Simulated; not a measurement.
# BaYb2NiO5, a composed functional +U: a self-consistent calculation at fixed positions

Program: an electronic-structure code (development build), plane waves with its own PAW datasets. The cell is a slab in vacuum. It was generated, and needn't be a real material.

## Input

Lengths are in Å, energies in eV and positions fractional. Keys for the starting density, mixing and convergence are left out.

```yaml
crystal:
  lattice:
    - [6.58564, 0.0, 0.0]
    - [2.524616, 5.183837, 0.0]
    - [0.0, 0.0, 19.98179433]
  atoms:
    - { symbol: Ba, position: [0.028867, 0.509035, 0.42538722], spin: 0.6 }
    - { symbol: Yb, position: [0.638165, 0.157668, 0.46454104], spin: 0.0 }
    - { symbol: Yb, position: [0.583112, 0.727364, 0.57461278], spin: 3.34 }
    - { symbol: Ni, position: [0.139847, 0.940012, 0.5070768], spin: -1.97 }
    - { symbol: O, position: [0.860502, 0.305035, 0.53795754], spin: 0.6 }
    - { symbol: O, position: [0.873308, 0.837256, 0.5341985], spin: 0.6 }
    - { symbol: O, position: [0.369448, 0.596034, 0.48420286], spin: 0.6 }
    - { symbol: O, position: [0.357773, 0.022866, 0.48531901], spin: 0.6 }
    - { symbol: O, position: [0.024711, 0.006201, 0.42827965], spin: 0.6 }
kpoints:
  mp_grid: { grid: [3, 4, 1], shift: [0.5, 0.0, 0.0] }
magnetization:
  spin_polarized: true
scf:
  occupations: { method: fermi_dirac }
  lower_state_search: "off"
hamiltonian:
  pseudopotentials: { kind: paw }
  xc:
    exchange: { pbe: { weight: 1.0, kappa: 0.714, mu: 0.1231 } }
    correlation: lyp
  hubbard:
    projectors: all-electron-ortho-atomic
    sites:
      - { species: Ni, l: d, u_eff: 1.27 }
      - { species: Yb, l: f, u_eff: 3.11 }
efield:
  axis: 3
  dipole_correction: true
basis:
  ecutwfc: 420
```

## Result

- Free energy: -41747.3397 eV per cell, -4638.5933 eV per atom (its zero depends on the PAW datasets)
- Valence electrons: 106
- Spin: collinear
- Total spin moment of the cell: about -0.1 μB

Electrons near each atom are the smooth valence density's integral over a sphere (radii in Å: Ba 1.40, Yb 1.40, Ni 1.38, O 0.95). The spheres may overlap, only waves up to 11 Å⁻¹ are summed, and the values aren't ionic charges. The spin moments are the program's own, from other spheres that don't overlap.

| Atom | Electrons | Spin moment, μB |
|---|---|---|
| Ba 1 | 7.33 | 0.00 |
| Yb 2 | 22.06 | 0.46 |
| Yb 3 | 22.02 | 0.07 |
| Ni 4 | 18.63 | -0.39 |
| O 5 | 5.47 | 0.04 |
| O 6 | 5.54 | 0.03 |
| O 7 | 5.53 | 0.00 |
| O 8 | 5.63 | 0.01 |
| O 9 | 5.63 | -0.07 |

Long-wave Fourier components of the smooth valence density, as its integral over the cell times exp(-iG·r), in electrons:

| h k l | d, Å | Re | Im |
|---|---|---|---|
| 0 0 1 | 19.982 | -99.8 | 0.85 |
| 0 0 2 | 9.991 | 83.1 | -1.35 |
| 0 0 3 | 6.661 | -60.2 | 1.07 |
| 1 0 0 | 5.921 | -8.31 | 11.7 |
| 1 0 1 | 5.677 | 3.17 | -17.9 |
| 1 0 -1 | 5.677 | 12.0 | -2.42 |
| 1 1 0 | 5.184 | 14.4 | -8.64 |
| 0 1 0 | 5.184 | 24.2 | 11.0 |
| 1 0 2 | 5.094 | 1.95 | 18.2 |
| 1 0 -2 | 5.094 | -13.0 | -6.48 |
| 1 1 1 | 5.018 | -2.05 | 3.55 |
| 1 1 -1 | 5.018 | -28.0 | 10.6 |
| 0 1 1 | 5.018 | -36.6 | -11.9 |
| 0 1 -1 | 5.018 | -11.8 | -6.57 |

This state isn't known to be the ground state.
